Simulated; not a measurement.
# Ti4GdLi, PBE: a self-consistent calculation at fixed positions

Program: an electronic-structure code (development build), plane waves with its own PAW datasets. The cell is a known structure type with other elements put in, at an estimated volume. It was generated, and needn't be a real material.

## Input

Lengths are in Å, energies in eV and positions fractional. Keys for the starting density, mixing and convergence are left out.

```yaml
crystal:
  lattice:
    - [4.11886651, 0.0, 0.0]
    - [-2.05943375, 3.56704433, 0.0]
    - [0.0, 0.0, 6.55652484]
  atoms:
    - { symbol: Ti, position: [0.6667, 0.3333, 0.22249] }
    - { symbol: Ti, position: [0.6666, 0.3333, 0.77751] }
    - { symbol: Ti, position: [0.3333, 0.6667, 0.30839] }
    - { symbol: Ti, position: [0.3334, 0.6667, 0.69161] }
    - { symbol: Gd, position: [0.0, 0.0, 0.0] }
    - { symbol: Li, position: [0.0, 0.0, 0.5] }
kpoints:
  mp_grid: { grid: [5, 5, 3], shift: [0.0, 0.0, 0.0] }
magnetization:
  spin_polarized: true
scf:
  occupations: { method: fermi_dirac }
hamiltonian:
  pseudopotentials: { kind: paw }
  xc: pbe
basis:
  ecutwfc: 420
```

## Result

- Free energy: -19529.8877 eV per cell, -3254.9813 eV per atom (its zero depends on the PAW datasets)
- Energy extrapolated to zero smearing: -19529.7531 eV per cell
- Valence electrons: 69
- k-points at the start of the run: 24
- Spin: collinear
- Total spin moment of the cell: about 4.5 μB

Electrons near each atom are the smooth valence density's integral over a sphere (radii in Å: Ti 1.40, Gd 1.40, Li 1.40). The spheres may overlap, only waves up to 11 Å⁻¹ are summed, and the values aren't ionic charges. The spin moments are the program's own, from other spheres that don't overlap.

| Atom | Electrons | Spin moment, μB |
|---|---|---|
| Ti 1 | 11.34 | -0.43 |
| Ti 2 | 11.34 | -0.43 |
| Ti 3 | 11.29 | -0.57 |
| Ti 4 | 11.29 | -0.57 |
| Gd 5 | 16.23 | 6.92 |
| Li 6 | 3.21 | -0.01 |

Long-wave Fourier components of the smooth valence density, as its integral over the cell times exp(-iG·r), in electrons:

| h k l | d, Å | Re | Im |
|---|---|---|---|
| 0 0 1 | 6.556 | 9.14 | 0.00 |
| 0 1 0 | 3.567 | -2.50 | -0.01 |
| 1 0 0 | 3.567 | -2.51 | 0.01 |
| 1 -1 0 | 3.567 | -2.51 | -0.01 |
| 0 0 2 | 3.278 | -13.1 | 0.00 |
| 0 1 1 | 3.133 | 10.3 | -6.97 |
| 0 1 -1 | 3.133 | 10.3 | -6.97 |
| 1 0 1 | 3.133 | 10.3 | 6.96 |
| 1 0 -1 | 3.133 | 10.3 | 6.97 |
| 1 -1 1 | 3.133 | 10.3 | -6.96 |
| 1 -1 -1 | 3.133 | 10.3 | -6.97 |
| 0 1 2 | 2.414 | 20.1 | 2.05 |
| 0 1 -2 | 2.414 | 20.1 | 2.05 |
| 1 0 2 | 2.414 | 20.1 | -2.05 |

This state isn't known to be the ground state.
